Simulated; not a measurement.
# O4H2Pr2, r2SCAN: a self-consistent calculation at fixed positions

Program: an electronic-structure code (development build), plane waves with its own PAW datasets. The cell is a known structure type with other elements put in, at an estimated volume. It was generated, and needn't be a real material.

## Input

Lengths are in Å, energies in eV and positions fractional. Keys for the starting density, mixing and convergence are left out.

```yaml
crystal:
  lattice:
    - [5.60389857, 0.0, 0.0]
    - [0.0, 4.98175417, 0.0]
    - [0.0, 0.0, 3.40741899]
  atoms:
    - { symbol: O, position: [0.616, 0.991, 0.0] }
    - { symbol: O, position: [0.116, 0.009, 0.5] }
    - { symbol: H, position: [0.492, 0.178, 0.0] }
    - { symbol: H, position: [0.992, 0.822, 0.5] }
    - { symbol: Pr, position: [0.0, 0.25, 0.0] }
    - { symbol: Pr, position: [0.5, 0.75, 0.5] }
    - { symbol: O, position: [0.306, 0.486, 0.0] }
    - { symbol: O, position: [0.806, 0.514, 0.5] }
kpoints:
  mp_grid: { grid: [3, 4, 5], shift: [0.0, 0.5, 0.5] }
magnetization:
  spin_polarized: true
scf:
  occupations: { method: fermi_dirac }
hamiltonian:
  pseudopotentials: { kind: paw }
  xc: r2scan
basis:
  ecutwfc: 500
```

## Result

- Free energy: -16211.9223 eV per cell, -2026.4903 eV per atom (its zero depends on the PAW datasets)
- Energy extrapolated to zero smearing: -16211.9163 eV per cell
- Valence electrons: 52
- k-points at the start of the run: 30 (the crystal's symmetry wasn't imposed)
- Spin: collinear
- Total spin moment of the cell: about 4.0 μB

Electrons near each atom are the smooth valence density's integral over a sphere (radii in Å: O 0.95, H 0.66, Pr 1.40). The spheres may overlap, only waves up to 11 Å⁻¹ are summed, and the values aren't ionic charges. The spin moments are the program's own, from other spheres that don't overlap.

| Atom | Electrons | Spin moment, μB |
|---|---|---|
| O 1 | 5.86 | -0.01 |
| O 2 | 5.86 | -0.01 |
| H 3 | 0.68 | 0.00 |
| H 4 | 0.68 | 0.00 |
| Pr 5 | 10.80 | 1.81 |
| Pr 6 | 10.80 | 1.81 |
| O 7 | 5.75 | -0.03 |
| O 8 | 5.75 | -0.03 |

Long-wave Fourier components of the smooth valence density, as the integral over the cell of the density times exp(-iG·r), in electrons:

| h k l | d, Å | Re | Im |
|---|---|---|---|
| 0 1 0 | 4.982 | 0.46 | 0.00 |
| 1 1 0 | 3.723 | -1.25 | -13.7 |
| 1 -1 0 | 3.723 | 1.25 | 13.7 |
| 1 0 1 | 2.912 | 0.19 | -2.56 |
| 1 0 -1 | 2.912 | 0.25 | -2.58 |
| 0 1 1 | 2.812 | 0.01 | -11.5 |
| 0 1 -1 | 2.812 | -0.01 | -11.5 |
| 2 0 0 | 2.802 | 5.58 | -2.90 |
| 1 1 1 | 2.514 | -3.54 | 12.7 |
| 1 1 -1 | 2.514 | -3.54 | 12.7 |
| 1 -1 1 | 2.514 | -3.54 | 12.7 |
| 1 -1 -1 | 2.514 | -3.54 | 12.7 |
| 0 2 0 | 2.491 | 6.76 | 0.00 |
| 2 1 0 | 2.442 | 7.18 | -12.7 |

This state isn't known to be the ground state. An open f shell has many self-consistent states, and a run often ends in a higher one.
